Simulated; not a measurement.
# Si6Ag4Tl6, PBE: a self-consistent calculation at fixed positions

Program: an electronic-structure code (development build), plane waves with its own PAW datasets. The cell is a known structure type with other elements put in, at an estimated volume. It was generated, and needn't be a real material.

## Input

Lengths are in Å, energies in eV and positions fractional. Keys for the starting density, mixing and convergence are left out.

```yaml
crystal:
  lattice:
    - [6.891618, 0.0, 0.0]
    - [0.0, 6.891618, 0.0]
    - [0.0, 0.0, 7.015679]
  atoms:
    - { symbol: Si, position: [0.25, 0.25, 0.25] }
    - { symbol: Si, position: [0.25, 0.25, 0.75] }
    - { symbol: Si, position: [0.75, 0.75, 0.75] }
    - { symbol: Si, position: [0.75, 0.75, 0.25] }
    - { symbol: Ag, position: [0.0, 0.0, 0.0] }
    - { symbol: Ag, position: [0.5, 0.0, 0.5] }
    - { symbol: Ag, position: [0.5, 0.5, 0.0] }
    - { symbol: Ag, position: [0.0, 0.5, 0.5] }
    - { symbol: Tl, position: [0.0, 0.0, 0.5] }
    - { symbol: Tl, position: [0.5, 0.0, 0.0] }
    - { symbol: Tl, position: [0.5, 0.5, 0.5] }
    - { symbol: Tl, position: [0.0, 0.5, 0.0] }
    - { symbol: Si, position: [0.25, 0.75, 0.25] }
    - { symbol: Si, position: [0.75, 0.25, 0.75] }
    - { symbol: Tl, position: [0.75, 0.25, 0.25] }
    - { symbol: Tl, position: [0.25, 0.75, 0.75] }
kpoints:
  mp_grid: { grid: [3, 3, 3], shift: [0.0, 0.0, 0.0] }
magnetization:
  spin_polarized: false
scf:
  occupations: { method: fermi_dirac }
  lower_state_search: "off"
hamiltonian:
  pseudopotentials: { kind: paw }
  xc: pbe
basis:
  ecutwfc: 420
```

## Result

- Free energy: -102832.6862 eV per cell, -6427.0429 eV per atom (its zero depends on the PAW datasets)
- Energy extrapolated to zero smearing: -102832.5515 eV per cell
- Valence electrons: 178
- k-points at the start of the run: 6
- Spin: not polarised

Electrons near each atom are the smooth valence density's integral over a sphere (radii in Å: Si 1.40, Ag 1.40, Tl 1.40). The spheres may overlap, only waves up to 11 Å⁻¹ are summed, and the values aren't ionic charges.

| Atom | Electrons |
|---|---|
| Si 1 | 2.89 |
| Si 2 | 2.89 |
| Si 3 | 2.89 |
| Si 4 | 2.89 |
| Ag 5 | 17.98 |
| Ag 6 | 17.98 |
| Ag 7 | 17.98 |
| Ag 8 | 17.98 |
| Tl 9 | 11.36 |
| Tl 10 | 11.36 |
| Tl 11 | 11.36 |
| Tl 12 | 11.36 |
| Si 13 | 2.89 |
| Si 14 | 2.89 |
| Tl 15 | 11.38 |
| Tl 16 | 11.38 |

Long-wave Fourier components of the smooth valence density, as its integral over the cell times exp(-iG·r), in electrons:

| h k l | d, Å | Re | Im |
|---|---|---|---|
| 0 1 1 | 4.916 | -15.1 | 0.00 |
| 0 1 -1 | 4.916 | 15.1 | 0.00 |
| 1 0 1 | 4.916 | 15.1 | 0.00 |
| 1 0 -1 | 4.916 | -15.1 | 0.00 |
| 1 1 0 | 4.873 | 15.0 | 0.00 |
| 1 -1 0 | 4.873 | -15.0 | 0.00 |
| 1 1 1 | 4.002 | 24.1 | 0.00 |
| 1 1 -1 | 4.002 | 24.1 | 0.00 |
| 1 -1 1 | 4.002 | 24.1 | 0.00 |
| 1 -1 -1 | 4.002 | 24.1 | 0.00 |
| 0 0 2 | 3.508 | 62.8 | 0.00 |
| 0 2 0 | 3.446 | 62.4 | 0.00 |
| 2 0 0 | 3.446 | 62.4 | 0.00 |
| 1 1 2 | 2.847 | -11.3 | 0.00 |

This state isn't known to be the ground state.
